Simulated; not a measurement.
# N3Ca3B, PBE: a self-consistent calculation at fixed positions

Program: an electronic-structure code (development build), plane waves with its own PAW datasets. The cell matches entry 1511018 of the Crystallography Open Database, at 1.028 times its volume per atom.

## Input

Lengths are in Å, energies in eV and positions fractional. Keys for the starting density, mixing and convergence are left out.

```yaml
crystal:
  lattice:
    - [3.582288, 0.0, 0.0]
    - [0.0, 3.582288, 0.0]
    - [0.0, 0.0, 8.289706]
  atoms:
    - { symbol: "N", position: [0.0, 0.0, 0.3354] }
    - { symbol: "N", position: [0.0, 0.0, 0.6646] }
    - { symbol: Ca, position: [0.5, 0.5, 0.2778] }
    - { symbol: Ca, position: [0.5, 0.5, 0.7222] }
    - { symbol: "N", position: [0.5, 0.5, 0.0] }
    - { symbol: Ca, position: [0.0, 0.0, 0.0] }
    - { symbol: B, position: [0.0, 0.0, 0.5] }
kpoints:
  mp_grid: { grid: [5, 5, 2], shift: [0.5, 0.5, 0.5] }
magnetization:
  spin_polarized: false
scf:
  occupations: { method: fermi_dirac }
  lower_state_search: "off"
hamiltonian:
  pseudopotentials: { kind: paw }
  xc: pbe
basis:
  ecutwfc: 420
```

## Result

- Free energy: -6765.9946 eV per cell, -966.5707 eV per atom (its zero depends on the PAW datasets)
- Energy extrapolated to zero smearing: -6765.9943 eV per cell
- Valence electrons: 48
- k-points at the start of the run: 6
- Spin: not polarised

Electrons near each atom are the smooth valence density's integral over a sphere (radii in Å: N 1.02, Ca 1.40, B 1.15). The spheres may overlap, only waves up to 11 Å⁻¹ are summed, and the values aren't ionic charges.

| Atom | Electrons |
|---|---|
| N 1 | 5.05 |
| N 2 | 5.05 |
| Ca 3 | 8.60 |
| Ca 4 | 8.60 |
| N 5 | 4.74 |
| Ca 6 | 8.56 |
| B 7 | 4.26 |

Long-wave Fourier components of the smooth valence density, as its integral over the cell times exp(-iG·r), in electrons:

| h k l | d, Å | Re | Im |
|---|---|---|---|
| 0 0 1 | 8.290 | 3.31 | 0.00 |
| 0 0 2 | 4.145 | -4.01 | 0.00 |
| 0 1 0 | 3.582 | -0.94 | 0.00 |
| 1 0 0 | 3.582 | -0.94 | 0.00 |
| 0 1 1 | 3.288 | -1.05 | 0.00 |
| 0 1 -1 | 3.288 | -1.05 | 0.00 |
| 1 0 1 | 3.288 | -1.05 | 0.00 |
| 1 0 -1 | 3.288 | -1.05 | 0.00 |
| 0 0 3 | 2.763 | 19.6 | 0.00 |
| 0 1 2 | 2.710 | 9.76 | 0.00 |
| 0 1 -2 | 2.710 | 9.76 | 0.00 |
| 1 0 2 | 2.710 | 9.76 | 0.00 |
| 1 0 -2 | 2.710 | 9.76 | 0.00 |
| 1 1 0 | 2.533 | 24.3 | 0.00 |

This state isn't known to be the ground state.
